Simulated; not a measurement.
# Ba4W2O12Fe2, PBE: a self-consistent calculation at fixed positions

Program: an electronic-structure code (development build), plane waves with its own PAW datasets. The cell is a slab in vacuum. It was generated, and needn't be a real material.

## Input

Lengths are in Å, energies in eV and positions fractional. Keys for the starting density, mixing and convergence are left out.

```yaml
crystal:
  lattice:
    - [5.728976, 0.0, 0.0]
    - [-2.831272, 4.944787, 0.0]
    - [0.0, 0.0, 21.626565]
  atoms:
    - { symbol: Ba, position: [0.548614, 0.471901, 0.136504] }
    - { symbol: Ba, position: [0.218871, 0.826661, 0.355809] }
    - { symbol: Ba, position: [0.200921, 0.773214, 0.024686] }
    - { symbol: Ba, position: [0.879862, 0.151919, 0.241029] }
    - { symbol: W, position: [0.883743, 0.131837, 0.084534] }
    - { symbol: W, position: [0.527847, 0.478844, 0.298735] }
    - { symbol: O, position: [0.018317, 0.43087, 0.1321] }
    - { symbol: O, position: [0.693823, 0.780758, 0.345449] }
    - { symbol: O, position: [0.045407, 0.983455, 0.133729] }
    - { symbol: O, position: [0.684783, 0.333178, 0.350633] }
    - { symbol: O, position: [0.735519, 0.809794, 0.028526] }
    - { symbol: O, position: [0.38133, 0.168477, 0.247072] }
    - { symbol: O, position: [0.724211, 0.292553, 0.031128] }
    - { symbol: O, position: [0.397092, 0.63153, 0.24932] }
    - { symbol: O, position: [0.201554, 0.320614, 0.029146] }
    - { symbol: O, position: [0.82844, 0.622063, 0.243105] }
    - { symbol: O, position: [0.56155, 0.987899, 0.129637] }
    - { symbol: O, position: [0.220663, 0.343579, 0.347048] }
    - { symbol: Fe, position: [0.205891, 0.807809, 0.188661] }
    - { symbol: Fe, position: [0.870655, 0.148692, 0.405432] }
kpoints:
  mp_grid: { grid: [4, 4, 1], shift: [0.5, 0.0, 0.0] }
magnetization:
  spin_polarized: false
scf:
  occupations: { method: fermi_dirac }
  lower_state_search: "off"
hamiltonian:
  pseudopotentials: { kind: paw }
  xc: pbe
basis:
  ecutwfc: 420
```

## Result

- Free energy: -60344.5450 eV per cell, -3017.2272 eV per atom (its zero depends on the PAW datasets)
- Energy extrapolated to zero smearing: -60344.1817 eV per cell
- Valence electrons: 172
- k-points at the start of the run: 8
- Spin: not polarised

Electrons near each atom are the smooth valence density's integral over a sphere (radii in Å: Ba 1.40, W 1.40, O 0.95, Fe 1.40). The spheres may overlap, only waves up to 11 Å⁻¹ are summed, and the values aren't ionic charges.

| Atom | Electrons |
|---|---|
| Ba 1 | 7.42 |
| Ba 2 | 7.36 |
| Ba 3 | 7.36 |
| Ba 4 | 7.42 |
| W 5 | 13.74 |
| W 6 | 14.42 |
| O 7 | 5.81 |
| O 8 | 5.78 |
| O 9 | 5.77 |
| O 10 | 5.73 |
| O 11 | 5.58 |
| O 12 | 5.74 |
| O 13 | 5.60 |
| O 14 | 5.84 |
| O 15 | 5.60 |
| O 16 | 5.73 |
| O 17 | 5.74 |
| O 18 | 5.75 |
| Fe 19 | 15.39 |
| Fe 20 | 15.13 |

Long-wave Fourier components of the smooth valence density, as its integral over the cell times exp(-iG·r), in electrons:

| h k l | d, Å | Re | Im |
|---|---|---|---|
| 0 0 1 | 21.627 | 31.0 | -119 |
| 0 0 2 | 10.813 | -22.1 | -12.5 |
| 0 0 3 | 7.209 | 22.1 | -23.7 |
| 0 0 4 | 5.407 | -12.5 | -17.2 |
| 1 0 0 | 4.972 | 9.36 | 8.06 |
| 0 1 0 | 4.945 | 5.34 | -9.38 |
| 1 -1 0 | 4.943 | -0.92 | 13.6 |
| 1 0 1 | 4.845 | 7.74 | -5.75 |
| 1 0 -1 | 4.845 | 5.18 | -5.35 |
| 0 1 1 | 4.820 | 2.09 | 6.61 |
| 0 1 -1 | 4.820 | 6.54 | 5.42 |
| 1 -1 1 | 4.819 | -3.46 | -3.42 |
| 1 -1 -1 | 4.819 | -8.48 | -0.01 |
| 1 0 2 | 4.517 | 6.94 | 3.66 |

This state isn't known to be the ground state.
